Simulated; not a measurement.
# SnBaAg2Se4, a composed functional: a self-consistent calculation at fixed positions

Program: an electronic-structure code (development build), plane waves with its own PAW datasets. The cell is a known structure type with other elements put in, then strained and with its atoms displaced. It was generated, and needn't be a real material.

## Input

Lengths are in Å, energies in eV and positions fractional. Keys for the starting density, mixing and convergence are left out.

```yaml
crystal:
  lattice:
    - [-3.495682, 3.831283, 4.367935]
    - [3.579049, -3.649679, 4.279411]
    - [3.45642, 3.611525, -4.208116]
  atoms:
    - { symbol: Sn, position: [0.535657, 0.479176, 0.983989] }
    - { symbol: Ba, position: [0.008733, 0.96807, 0.970713] }
    - { symbol: Ag, position: [0.674226, 0.196858, 0.474009] }
    - { symbol: Ag, position: [0.284507, 0.764072, 0.456863] }
    - { symbol: Se, position: [0.827735, 0.876225, 0.387654] }
    - { symbol: Se, position: [0.466595, 0.460228, 0.621579] }
    - { symbol: Se, position: [0.117784, 0.510886, 0.00309] }
    - { symbol: Se, position: [0.52149, 0.135968, 0.968632] }
kpoints:
  mp_grid: { grid: [2, 2, 2], shift: [0, 0, 0] }
magnetization:
  spin_polarized: false
scf:
  occupations: { method: fermi_dirac, width: 0.0184 }
hamiltonian:
  pseudopotentials: { kind: paw }
  xc:
    exchange: pbe
    correlation: pbe
    exx: { coeff: 0.325, omega: 0.125 }
basis:
  ecutwfc: 420
```

## Result

The hybrid ran on the mesh above. Its free energy and density were then corrected to a 3×3×4 mesh, by adding the change that a PBE run showed between the two meshes.

- Free energy: -49063.9290 eV per cell, -6132.9911 eV per atom (its zero depends on the PAW datasets)
- Valence electrons: 126
- k-points at the start of the run: 8
- Spin: not polarised

Electrons near each atom are the smooth valence density's integral over a sphere (radii in Å: Sn 1.40, Ba 1.40, Ag 1.40, Se 1.40). The spheres may overlap, only waves up to 11 Å⁻¹ are summed, and the values aren't ionic charges.

| Atom | Electrons |
|---|---|
| Sn 1 | 12.71 |
| Ba 2 | 7.29 |
| Ag 3 | 18.08 |
| Ag 4 | 18.10 |
| Se 5 | 15.15 |
| Se 6 | 15.39 |
| Se 7 | 15.13 |
| Se 8 | 15.29 |

Long-wave Fourier components of the smooth valence density, as its integral over the cell times exp(-iG·r), in electrons:

| h k l | d, Å | Re | Im |
|---|---|---|---|
| 1 0 0 | 5.759 | -26.5 | 2.61 |
| 0 1 -1 | 5.522 | -27.2 | 0.00 |
| 0 1 0 | 5.510 | -6.22 | -2.54 |
| 1 0 -1 | 5.402 | 0.77 | 2.62 |
| 1 -1 0 | 5.140 | -9.87 | -2.58 |
| 0 0 1 | 5.082 | -7.47 | -1.69 |
| 1 1 -1 | 4.320 | -33.5 | -5.90 |
| 1 -1 1 | 3.719 | 9.70 | 0.28 |
| 1 -1 -1 | 3.517 | -0.97 | -13.6 |
| 1 1 0 | 3.365 | 27.9 | 40.3 |
| 2 0 -1 | 3.331 | 37.2 | -44.1 |
| 0 2 -1 | 3.283 | 32.8 | -29.1 |
| 1 1 -2 | 3.223 | 27.7 | 27.5 |
| 2 -1 0 | 3.115 | 6.97 | 31.4 |

This state isn't known to be the ground state.
